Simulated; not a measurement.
# As12Ti12, a composed functional: a self-consistent calculation at fixed positions

Program: an electronic-structure code (development build), plane waves with its own PAW datasets. The cell is a slab in vacuum. It was generated, and needn't be a real material.

## Input

Lengths are in Å, energies in eV and positions fractional. Keys for the starting density, mixing and convergence are left out.

```yaml
crystal:
  lattice:
    - [3.60002, 0.0, 0.0]
    - [0.182094, -12.406809, 0.0]
    - [0.0, 0.0, 21.997074]
  atoms:
    - { symbol: As, position: [0.06925, 0.005219, 0.022491] }
    - { symbol: As, position: [0.616465, 0.982595, 0.164309] }
    - { symbol: As, position: [0.125097, 0.980818, 0.301435] }
    - { symbol: As, position: [0.09437, 0.485166, 0.024408] }
    - { symbol: As, position: [0.527665, 0.493613, 0.161815] }
    - { symbol: As, position: [0.159518, 0.480326, 0.311343] }
    - { symbol: As, position: [0.551517, 0.762211, 0.065211] }
    - { symbol: As, position: [0.115416, 0.744697, 0.21671] }
    - { symbol: As, position: [0.606216, 0.721851, 0.353494] }
    - { symbol: As, position: [0.09087, 0.244829, 0.119708] }
    - { symbol: As, position: [0.721656, 0.242907, 0.251703] }
    - { symbol: As, position: [0.141548, 0.225598, 0.39315] }
    - { symbol: Ti, position: [0.598205, 0.115588, 0.070337] }
    - { symbol: Ti, position: [0.081989, 0.106418, 0.205891] }
    - { symbol: Ti, position: [0.612597, 0.074852, 0.342966] }
    - { symbol: Ti, position: [0.049328, 0.607962, 0.12095] }
    - { symbol: Ti, position: [0.629726, 0.603523, 0.250495] }
    - { symbol: Ti, position: [0.134868, 0.590879, 0.393205] }
    - { symbol: Ti, position: [0.589963, 0.368599, 0.065817] }
    - { symbol: Ti, position: [0.106095, 0.35896, 0.204558] }
    - { symbol: Ti, position: [0.636269, 0.353814, 0.345153] }
    - { symbol: Ti, position: [0.139088, 0.884122, 0.115429] }
    - { symbol: Ti, position: [0.561568, 0.85785, 0.256518] }
    - { symbol: Ti, position: [0.105791, 0.841596, 0.391892] }
kpoints:
  mp_grid: { grid: [5, 2, 1], shift: [0.0, 0.5, 0.0] }
magnetization:
  spin_polarized: false
scf:
  occupations: { method: fermi_dirac }
  lower_state_search: "off"
hamiltonian:
  pseudopotentials: { kind: paw }
  xc: { exchange: slater, correlation: vwn5 }
basis:
  ecutwfc: 420
```

## Result

- Free energy: -86703.0631 eV per cell, -3612.6276 eV per atom (its zero depends on the PAW datasets)
- Energy extrapolated to zero smearing: -86702.6994 eV per cell
- Valence electrons: 324
- k-points at the start of the run: 5
- Spin: not polarised

Electrons near each atom are the smooth valence density's integral over a sphere (radii in Å: As 1.40, Ti 1.40). The spheres may overlap, only waves up to 11 Å⁻¹ are summed, and the values aren't ionic charges.

| Atom | Electrons |
|---|---|
| As 1 | 14.11 |
| As 2 | 14.55 |
| As 3 | 14.64 |
| As 4 | 14.08 |
| As 5 | 14.54 |
| As 6 | 14.51 |
| As 7 | 13.98 |
| As 8 | 14.40 |
| As 9 | 14.40 |
| As 10 | 14.44 |
| As 11 | 14.48 |
| As 12 | 14.00 |
| Ti 13 | 10.94 |
| Ti 14 | 11.12 |
| Ti 15 | 10.96 |
| Ti 16 | 10.90 |
| Ti 17 | 10.98 |
| Ti 18 | 10.92 |
| Ti 19 | 10.94 |
| Ti 20 | 11.23 |
| Ti 21 | 10.98 |
| Ti 22 | 11.15 |
| Ti 23 | 11.21 |
| Ti 24 | 10.79 |

Long-wave Fourier components of the smooth valence density, as its integral over the cell times exp(-iG·r), in electrons:

| h k l | d, Å | Re | Im |
|---|---|---|---|
| 0 0 1 | 21.997 | 54.8 | -231 |
| 0 1 0 | 12.407 | 1.53 | -0.81 |
| 0 0 2 | 10.998 | -54.0 | -25.6 |
| 0 1 1 | 10.806 | 3.90 | -6.42 |
| 0 1 -1 | 10.806 | 2.93 | -4.40 |
| 0 1 2 | 8.230 | -6.29 | -5.18 |
| 0 1 -2 | 8.230 | 4.85 | 1.20 |
| 0 0 3 | 7.332 | 37.6 | -42.3 |
| 0 1 3 | 6.312 | -1.22 | 4.16 |
| 0 1 -3 | 6.312 | 1.09 | 0.11 |
| 0 2 0 | 6.203 | 8.35 | 4.54 |
| 0 2 1 | 5.971 | 28.1 | 9.57 |
| 0 2 -1 | 5.971 | 22.5 | 5.90 |
| 0 0 4 | 5.499 | -31.0 | -38.2 |

This state isn't known to be the ground state.
